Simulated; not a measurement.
# Ce3Au3In3, a composed functional: a self-consistent calculation at fixed positions

Program: an electronic-structure code (development build), plane waves with its own PAW datasets. The cell is strained, with displaced atoms. It was generated, and needn't be a real material.

## Input

Lengths are in Å, energies in eV and positions fractional. Keys for the starting density, mixing and convergence are left out.

```yaml
crystal:
  lattice:
    - [3.834378, 6.59965, -0.01821]
    - [-3.734719, 6.542111, 0.024806]
    - [-0.023782, 0.002105, 4.203558]
  atoms:
    - { symbol: Ce, position: [0.575972, 0.413857, 0.515626] }
    - { symbol: Ce, position: [0.409396, 0.00089, 0.460678] }
    - { symbol: Ce, position: [0.038215, 0.570562, 0.484252] }
    - { symbol: Au, position: [0.993665, 0.010807, 0.455254] }
    - { symbol: Au, position: [0.337388, 0.316622, 0.997381] }
    - { symbol: Au, position: [0.683166, 0.66267, 0.002653] }
    - { symbol: In, position: [0.258782, 0.767858, 0.992915] }
    - { symbol: In, position: [0.761741, 0.988077, 0.996438] }
    - { symbol: In, position: [0.016653, 0.231292, 0.972043] }
kpoints:
  mp_grid: { grid: [3, 3, 4], shift: [0.5, 0.5, 0.0] }
magnetization:
  spin_polarized: false
scf:
  occupations: { method: fermi_dirac }
  lower_state_search: standard
hamiltonian:
  pseudopotentials: { kind: paw }
  xc: { exchange: r2scan, correlation: pbesol }
basis:
  ecutwfc: 500
```

## Result

- Free energy: -76199.9370 eV per cell, -8466.6597 eV per atom (its zero depends on the PAW datasets)
- Energy extrapolated to zero smearing: -76199.6323 eV per cell
- Valence electrons: 132
- k-points at the start of the run: 19
- Spin: not polarised

Electrons near each atom are the smooth valence density's integral over a sphere (radii in Å: Ce 1.40, Au 1.40, In 1.40). The spheres may overlap, only waves up to 11 Å⁻¹ are summed, and the values aren't ionic charges.

| Atom | Electrons |
|---|---|
| Ce 1 | 9.31 |
| Ce 2 | 9.36 |
| Ce 3 | 9.32 |
| Au 4 | 18.09 |
| Au 5 | 18.09 |
| Au 6 | 17.98 |
| In 7 | 11.63 |
| In 8 | 11.61 |
| In 9 | 11.64 |

Long-wave Fourier components of the smooth valence density, as its integral over the cell times exp(-iG·r), in electrons:

| h k l | d, Å | Re | Im |
|---|---|---|---|
| 1 0 0 | 6.602 | 5.45 | -2.56 |
| 1 1 0 | 6.570 | 3.11 | -0.86 |
| 0 1 0 | 6.516 | 7.88 | -2.20 |
| 0 0 1 | 4.203 | 23.2 | -3.52 |
| 2 1 0 | 3.816 | 22.9 | -5.50 |
| 1 -1 0 | 3.784 | 27.6 | 5.09 |
| 1 2 0 | 3.766 | 26.5 | 4.43 |
| 1 0 -1 | 3.561 | -12.1 | 3.29 |
| 0 1 1 | 3.549 | -8.35 | -3.27 |
| 1 1 1 | 3.543 | -15.5 | -3.07 |
| 1 1 -1 | 3.539 | -16.4 | -0.93 |
| 1 0 1 | 3.531 | -12.7 | -0.93 |
| 0 1 -1 | 3.516 | -11.9 | 6.05 |
| 2 0 0 | 3.301 | -0.11 | 1.40 |

This state isn't known to be the ground state.
